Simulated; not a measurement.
# Br4In4, r2SCAN: a self-consistent calculation at fixed positions

Program: an electronic-structure code (development build), plane waves with its own PAW datasets. The cell is a crystal's, with a point defect. It was generated, and needn't be a real material. It carries a charge of +2 e.

## Input

Lengths are in Å, energies in eV and positions fractional. Keys for the starting density, mixing and convergence are left out.

```yaml
crystal:
  lattice:
    - [7.589788, -0.171174, 0.087123]
    - [-0.171174, 7.667229, -0.015843]
    - [0.043562, -0.007921, 3.757627]
  atoms:
    - { symbol: Br, position: [0.008036, 0.008279, 0.986387] }
    - { symbol: In, position: [0.988288, 0.513204, 0.052888] }
    - { symbol: In, position: [0.490713, 0.995953, 0.018064] }
    - { symbol: In, position: [0.501149, 0.482942, 0.019079] }
    - { symbol: Br, position: [0.243389, 0.239466, 0.50867] }
    - { symbol: Br, position: [0.268892, 0.741783, 0.441144] }
    - { symbol: In, position: [0.755082, 0.21998, 0.494014] }
    - { symbol: Br, position: [0.775045, 0.749135, 0.522582] }
kpoints:
  mp_grid: { grid: [3, 3, 5], shift: [0.5, 0.5, 0.0] }
magnetization:
  spin_polarized: false
scf:
  occupations: { method: fermi_dirac }
  lower_state_search: "off"
hamiltonian:
  pseudopotentials: { kind: paw }
  xc: r2scan
total_charge: 2
basis:
  ecutwfc: 500
```

## Result

- Free energy: -33635.3483 eV per cell, -4204.4185 eV per atom (its zero depends on the PAW datasets)
- Energy extrapolated to zero smearing: -33635.2711 eV per cell
- Valence electrons: 78
- k-points at the start of the run: 23
- Spin: not polarised

Electrons near each atom are the smooth valence density's integral over a sphere (radii in Å: Br 1.40, In 1.40). The spheres may overlap, only waves up to 11 Å⁻¹ are summed, and the values aren't ionic charges.

| Atom | Electrons |
|---|---|
| Br 1 | 5.85 |
| In 2 | 11.10 |
| In 3 | 11.10 |
| In 4 | 11.08 |
| Br 5 | 5.89 |
| Br 6 | 5.93 |
| In 7 | 11.13 |
| Br 8 | 5.90 |

Long-wave Fourier components of the smooth valence density, as the integral over the cell of the density times exp(-iG·r), in electrons:

| h k l | d, Å | Re | Im |
|---|---|---|---|
| 0 1 0 | 7.661 | -3.17 | -5.62 |
| 1 0 0 | 7.583 | -4.64 | 5.45 |
| 1 -1 0 | 5.514 | -10.1 | -1.03 |
| 1 1 0 | 5.273 | -0.04 | 1.25 |
| 0 2 0 | 3.831 | 10.0 | -3.79 |
| 2 0 0 | 3.791 | 9.87 | 4.17 |
| 0 0 1 | 3.757 | 9.43 | -5.63 |
| 1 -2 0 | 3.482 | -7.63 | -0.22 |
| 2 -1 0 | 3.460 | -4.35 | -5.14 |
| 1 0 1 | 3.397 | -6.75 | -5.13 |
| 0 1 -1 | 3.378 | -6.64 | 1.52 |
| 0 1 1 | 3.369 | -5.04 | 7.58 |
| 1 2 0 | 3.359 | -2.77 | -7.96 |
| 2 1 0 | 3.339 | -7.96 | 4.07 |

This state isn't known to be the ground state.
